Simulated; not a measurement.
# Rb2TiKF6, PBE: a self-consistent calculation at fixed positions

Program: an electronic-structure code (development build), plane waves with its own PAW datasets. The cell is a known structure type with other elements put in, at an estimated volume. It was generated, and needn't be a real material.

## Input

Lengths are in Å, energies in eV and positions fractional. Keys for the starting density, mixing and convergence are left out.

```yaml
crystal:
  lattice:
    - [0.0, 4.547606, 4.547606]
    - [4.547606, 0.0, 4.547606]
    - [4.547606, 4.547606, 0.0]
  atoms:
    - { symbol: Rb, position: [0.25, 0.25, 0.25] }
    - { symbol: Rb, position: [0.75, 0.75, 0.75] }
    - { symbol: Ti, position: [0.0, 0.0, 0.0] }
    - { symbol: K, position: [0.5, 0.5, 0.5] }
    - { symbol: F, position: [0.784, 0.216, 0.216] }
    - { symbol: F, position: [0.216, 0.784, 0.216] }
    - { symbol: F, position: [0.216, 0.784, 0.784] }
    - { symbol: F, position: [0.784, 0.216, 0.784] }
    - { symbol: F, position: [0.216, 0.216, 0.784] }
    - { symbol: F, position: [0.784, 0.784, 0.216] }
kpoints:
  mp_grid: { grid: [4, 4, 4], shift: [0.0, 0.0, 0.0] }
magnetization:
  spin_polarized: false
scf:
  occupations: { method: fermi_dirac, width: 0.0954 }
  lower_state_search: "off"
hamiltonian:
  pseudopotentials: { kind: paw }
  xc: pbe
basis:
  ecutwfc: 420
```

## Result

- Free energy: -15435.9803 eV per cell, -1543.5980 eV per atom (its zero depends on the PAW datasets)
- Energy extrapolated to zero smearing: -15435.8528 eV per cell
- Valence electrons: 81
- k-points at the start of the run: 8
- Spin: not polarised

Electrons near each atom are the smooth valence density's integral over a sphere (radii in Å: Rb 1.40, Ti 1.40, K 1.40, F 0.96). The spheres may overlap, only waves up to 11 Å⁻¹ are summed, and the values aren't ionic charges.

| Atom | Electrons |
|---|---|
| Rb 1 | 7.44 |
| Rb 2 | 7.44 |
| Ti 3 | 11.71 |
| K 4 | 7.90 |
| F 5 | 6.72 |
| F 6 | 6.72 |
| F 7 | 6.72 |
| F 8 | 6.72 |
| F 9 | 6.72 |
| F 10 | 6.72 |

Long-wave Fourier components of the smooth valence density, as its integral over the cell times exp(-iG·r), in electrons:

| h k l | d, Å | Re | Im |
|---|---|---|---|
| 0 1 0 | 5.251 | 11.0 | 0.00 |
| 1 0 0 | 5.251 | 11.0 | 0.00 |
| 1 1 1 | 5.251 | 11.0 | 0.00 |
| 0 0 1 | 5.251 | 11.0 | 0.00 |
| 0 1 1 | 4.548 | 17.7 | 0.00 |
| 1 0 1 | 4.548 | 17.7 | 0.00 |
| 1 1 0 | 4.548 | 17.7 | 0.00 |
| 1 -1 0 | 3.216 | 12.6 | 0.00 |
| 1 2 1 | 3.216 | 12.6 | 0.00 |
| 2 1 1 | 3.216 | 12.6 | 0.00 |
| 0 1 -1 | 3.216 | 12.6 | 0.00 |
| 1 0 -1 | 3.216 | 12.6 | 0.00 |
| 1 1 2 | 3.216 | 12.6 | 0.00 |
| 0 2 1 | 2.742 | 0.23 | 0.00 |

This state isn't known to be the ground state.
